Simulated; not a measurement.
# CdRb2Se2O6, r2SCAN: a self-consistent calculation at fixed positions

Program: an electronic-structure code (development build), plane waves with its own PAW datasets. The cell is strained, with displaced atoms. It was generated, and needn't be a real material.

## Input

Lengths are in Å, energies in eV and positions fractional. Keys for the starting density, mixing and convergence are left out.

```yaml
crystal:
  lattice:
    - [5.756967, 0.018864, 0.108771]
    - [-2.862147, 4.95044, -0.117701]
    - [-2.749024, 1.560503, 6.533106]
  atoms:
    - { symbol: Cd, position: [0.997575, 0.992784, 0.004073] }
    - { symbol: Rb, position: [0.81482, 0.189035, 0.417013] }
    - { symbol: Rb, position: [0.200212, 0.806876, 0.586782] }
    - { symbol: Se, position: [0.622426, 0.360089, 0.884525] }
    - { symbol: Se, position: [0.381779, 0.640029, 0.127802] }
    - { symbol: O, position: [0.759379, 0.250935, 0.777665] }
    - { symbol: O, position: [0.734907, 0.692888, 0.767834] }
    - { symbol: O, position: [0.283336, 0.25238, 0.776901] }
    - { symbol: O, position: [0.277155, 0.749494, 0.2326] }
    - { symbol: O, position: [0.715809, 0.74346, 0.222449] }
    - { symbol: O, position: [0.266959, 0.29382, 0.232117] }
kpoints:
  mp_grid: { grid: [4, 4, 3], shift: [0.0, 0.0, 0.0] }
magnetization:
  spin_polarized: false
scf:
  occupations: { method: fermi_dirac }
  lower_state_search: "off"
hamiltonian:
  pseudopotentials: { kind: paw }
  xc: r2scan
basis:
  ecutwfc: 500
```

## Result

- Free energy: -29191.1300 eV per cell, -2653.7391 eV per atom (its zero depends on the PAW datasets)
- Energy extrapolated to zero smearing: -29191.1300 eV per cell
- Valence electrons: 106
- k-points at the start of the run: 26
- Spin: not polarised

Electrons near each atom are the smooth valence density's integral over a sphere (radii in Å: Cd 1.40, Rb 1.40, Se 1.40, O 0.95). The spheres may overlap, only waves up to 11 Å⁻¹ are summed, and the values aren't ionic charges.

| Atom | Electrons |
|---|---|
| Cd 1 | 18.57 |
| Rb 2 | 7.47 |
| Rb 3 | 7.46 |
| Se 4 | 17.04 |
| Se 5 | 17.73 |
| O 6 | 5.77 |
| O 7 | 5.80 |
| O 8 | 5.78 |
| O 9 | 5.98 |
| O 10 | 5.84 |
| O 11 | 5.76 |

Long-wave Fourier components of the smooth valence density, as its integral over the cell times exp(-iG·r), in electrons:

| h k l | d, Å | Re | Im |
|---|---|---|---|
| 0 0 1 | 6.604 | 30.9 | -1.14 |
| 1 0 0 | 4.864 | -2.03 | 0.35 |
| 0 1 0 | 4.839 | 0.71 | 0.65 |
| 1 -1 -1 | 4.762 | -2.35 | -0.45 |
| 1 -1 0 | 4.519 | 16.0 | 0.69 |
| 1 0 -1 | 4.423 | 15.7 | 0.00 |
| 0 1 1 | 4.389 | 19.1 | -0.39 |
| 1 0 1 | 3.552 | -17.1 | 2.48 |
| 0 1 -1 | 3.550 | -17.1 | 0.19 |
| 1 -1 -2 | 3.428 | -16.2 | -1.06 |
| 0 0 2 | 3.302 | -7.52 | -0.36 |
| 1 -1 1 | 3.167 | 41.9 | -2.17 |
| 1 0 -2 | 3.074 | 40.7 | 1.40 |
| 0 1 2 | 3.057 | 44.4 | -1.46 |

This state isn't known to be the ground state.
